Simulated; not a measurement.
# La4Sn2Zn10, a composed functional: a self-consistent calculation at fixed positions

Program: an electronic-structure code (development build), plane waves with its own PAW datasets. The cell is strained, with displaced atoms. It was generated, and needn't be a real material.

## Input

Lengths are in Å, energies in eV and positions fractional. Keys for the starting density, mixing and convergence are left out.

```yaml
crystal:
  lattice:
    - [4.431109, 0.00101, 0.018634]
    - [2.213695, -8.276692, 0.042432]
    - [-0.037401, 0.036111, -8.777506]
  atoms:
    - { symbol: La, position: [0.807231, 0.402547, 0.761417] }
    - { symbol: La, position: [0.18452, 0.590094, 0.257546] }
    - { symbol: La, position: [0.986914, 0.994526, 0.99659] }
    - { symbol: La, position: [0.003175, 0.002293, 0.488708] }
    - { symbol: Sn, position: [0.442147, 0.10602, 0.766164] }
    - { symbol: Sn, position: [0.542551, 0.890084, 0.256076] }
    - { symbol: Zn, position: [0.18355, 0.634838, 0.896934] }
    - { symbol: Zn, position: [0.820381, 0.367476, 0.398111] }
    - { symbol: Zn, position: [0.820015, 0.379315, 0.115582] }
    - { symbol: Zn, position: [0.165177, 0.636475, 0.623682] }
    - { symbol: Zn, position: [0.36421, 0.312605, 0.982134] }
    - { symbol: Zn, position: [0.669544, 0.686334, 0.491189] }
    - { symbol: Zn, position: [0.660863, 0.681882, 0.016394] }
    - { symbol: Zn, position: [0.345032, 0.302823, 0.508936] }
    - { symbol: Zn, position: [0.603432, 0.787001, 0.757807] }
    - { symbol: Zn, position: [0.402801, 0.206889, 0.251232] }
kpoints:
  mp_grid: { grid: [4, 2, 2], shift: [0.0, 0.5, 0.5] }
magnetization:
  spin_polarized: false
scf:
  occupations: { method: fermi_dirac }
  lower_state_search: "off"
hamiltonian:
  pseudopotentials: { kind: paw }
  xc: { exchange: pbe, correlation: lyp }
basis:
  ecutwfc: 420
```

## Result

- Free energy: -70217.2708 eV per cell, -4388.5794 eV per atom (its zero depends on the PAW datasets)
- Energy extrapolated to zero smearing: -70217.1736 eV per cell
- Valence electrons: 192
- k-points at the start of the run: 8
- Spin: not polarised

Electrons near each atom are the smooth valence density's integral over a sphere (radii in Å: La 1.40, Sn 1.40, Zn 1.40). The spheres may overlap, only waves up to 11 Å⁻¹ are summed, and the values aren't ionic charges.

| Atom | Electrons |
|---|---|
| La 1 | 8.35 |
| La 2 | 8.35 |
| La 3 | 8.27 |
| La 4 | 8.26 |
| Sn 5 | 12.56 |
| Sn 6 | 12.58 |
| Zn 7 | 11.53 |
| Zn 8 | 11.51 |
| Zn 9 | 11.47 |
| Zn 10 | 11.46 |
| Zn 11 | 11.55 |
| Zn 12 | 11.50 |
| Zn 13 | 11.54 |
| Zn 14 | 11.48 |
| Zn 15 | 11.40 |
| Zn 16 | 11.39 |

Long-wave Fourier components of the smooth valence density, as its integral over the cell times exp(-iG·r), in electrons:

| h k l | d, Å | Re | Im |
|---|---|---|---|
| 0 0 1 | 8.777 | 1.81 | 0.05 |
| 0 1 0 | 8.277 | -19.2 | 0.63 |
| 0 1 -1 | 6.046 | 12.8 | 1.16 |
| 0 1 1 | 5.997 | -14.8 | 0.90 |
| 0 0 2 | 4.388 | 5.39 | 6.33 |
| 1 0 0 | 4.281 | -23.0 | 1.62 |
| 1 1 0 | 4.280 | -27.3 | 0.05 |
| 0 2 0 | 4.138 | -26.6 | -1.41 |
| 0 1 -2 | 3.890 | -20.4 | -4.28 |
| 0 1 2 | 3.864 | -15.4 | 2.09 |
| 1 1 -1 | 3.862 | 10.8 | 1.18 |
| 1 0 -1 | 3.857 | -11.5 | -0.40 |
| 1 0 1 | 3.838 | 5.99 | 0.33 |
| 1 1 1 | 3.831 | -7.65 | 1.88 |

This state isn't known to be the ground state.
